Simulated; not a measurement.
# Te7Au2Ag2, r2SCAN: a self-consistent calculation at fixed positions

Program: an electronic-structure code (development build), plane waves with its own PAW datasets. The cell is a crystal's, with a point defect. It was generated, and needn't be a real material.

## Input

Lengths are in Å, energies in eV and positions fractional. Keys for the starting density, mixing and convergence are left out.

```yaml
crystal:
  lattice:
    - [-3.001334, 0.06999, 8.2474]
    - [0.035507, 4.524989, 0.051059]
    - [-8.833045, -0.070856, -0.03634]
  atoms:
    - { symbol: Te, position: [0.016851, 0.100283, 0.718243] }
    - { symbol: Te, position: [0.49851, 0.025978, 0.819094] }
    - { symbol: Te, position: [0.026405, 0.918469, 0.284701] }
    - { symbol: Te, position: [0.508561, 0.961867, 0.211104] }
    - { symbol: Au, position: [0.987056, 0.99965, 0.026917] }
    - { symbol: Au, position: [0.524311, 0.950727, 0.480884] }
    - { symbol: Ag, position: [0.268523, 0.421591, 0.25632] }
    - { symbol: Ag, position: [0.772536, 0.664837, 0.74443] }
    - { symbol: Te, position: [0.268014, 0.468607, 0.964838] }
    - { symbol: Te, position: [0.776523, 0.619554, 0.046645] }
    - { symbol: Te, position: [0.751522, 0.552681, 0.463276] }
kpoints:
  mp_grid: { grid: [2, 4, 2], shift: [0.5, 0.5, 0.0] }
magnetization:
  spin_polarized: false
scf:
  occupations: { method: fermi_dirac }
  lower_state_search: "off"
hamiltonian:
  pseudopotentials: { kind: paw }
  xc: r2scan
basis:
  ecutwfc: 500
```

## Result

- Free energy: -90496.3746 eV per cell, -8226.9431 eV per atom (its zero depends on the PAW datasets)
- Energy extrapolated to zero smearing: -90496.2797 eV per cell
- Valence electrons: 188
- k-points at the start of the run: 8
- Spin: not polarised

Electrons near each atom are the smooth valence density's integral over a sphere (radii in Å: Te 1.40, Au 1.40, Ag 1.40). The spheres may overlap, only waves up to 11 Å⁻¹ are summed, and the values aren't ionic charges.

| Atom | Electrons |
|---|---|
| Te 1 | 14.02 |
| Te 2 | 14.05 |
| Te 3 | 14.14 |
| Te 4 | 14.22 |
| Au 5 | 18.05 |
| Au 6 | 17.93 |
| Ag 7 | 18.01 |
| Ag 8 | 18.14 |
| Te 9 | 14.04 |
| Te 10 | 14.15 |
| Te 11 | 14.08 |

Long-wave Fourier components of the smooth valence density, as its integral over the cell times exp(-iG·r), in electrons:

| h k l | d, Å | Re | Im |
|---|---|---|---|
| 0 0 1 | 8.311 | 16.2 | -10.3 |
| 1 0 0 | 8.258 | 1.26 | 15.3 |
| 1 0 1 | 7.202 | -4.45 | -10.8 |
| 1 0 -1 | 5.064 | 39.8 | -16.6 |
| 0 1 0 | 4.524 | 19.9 | 20.3 |
| 1 0 2 | 4.350 | 5.42 | 2.12 |
| 2 0 1 | 4.327 | -9.01 | 13.0 |
| 0 0 2 | 4.156 | -11.0 | 6.27 |
| 2 0 0 | 4.129 | 10.7 | 5.03 |
| 0 1 -1 | 4.012 | -4.50 | -5.60 |
| 1 1 0 | 4.006 | -36.2 | -3.47 |
| 0 1 1 | 3.936 | -2.93 | -0.07 |
| 1 -1 0 | 3.930 | 31.2 | 0.82 |
| 1 1 1 | 3.831 | 30.7 | 11.5 |

This state isn't known to be the ground state.
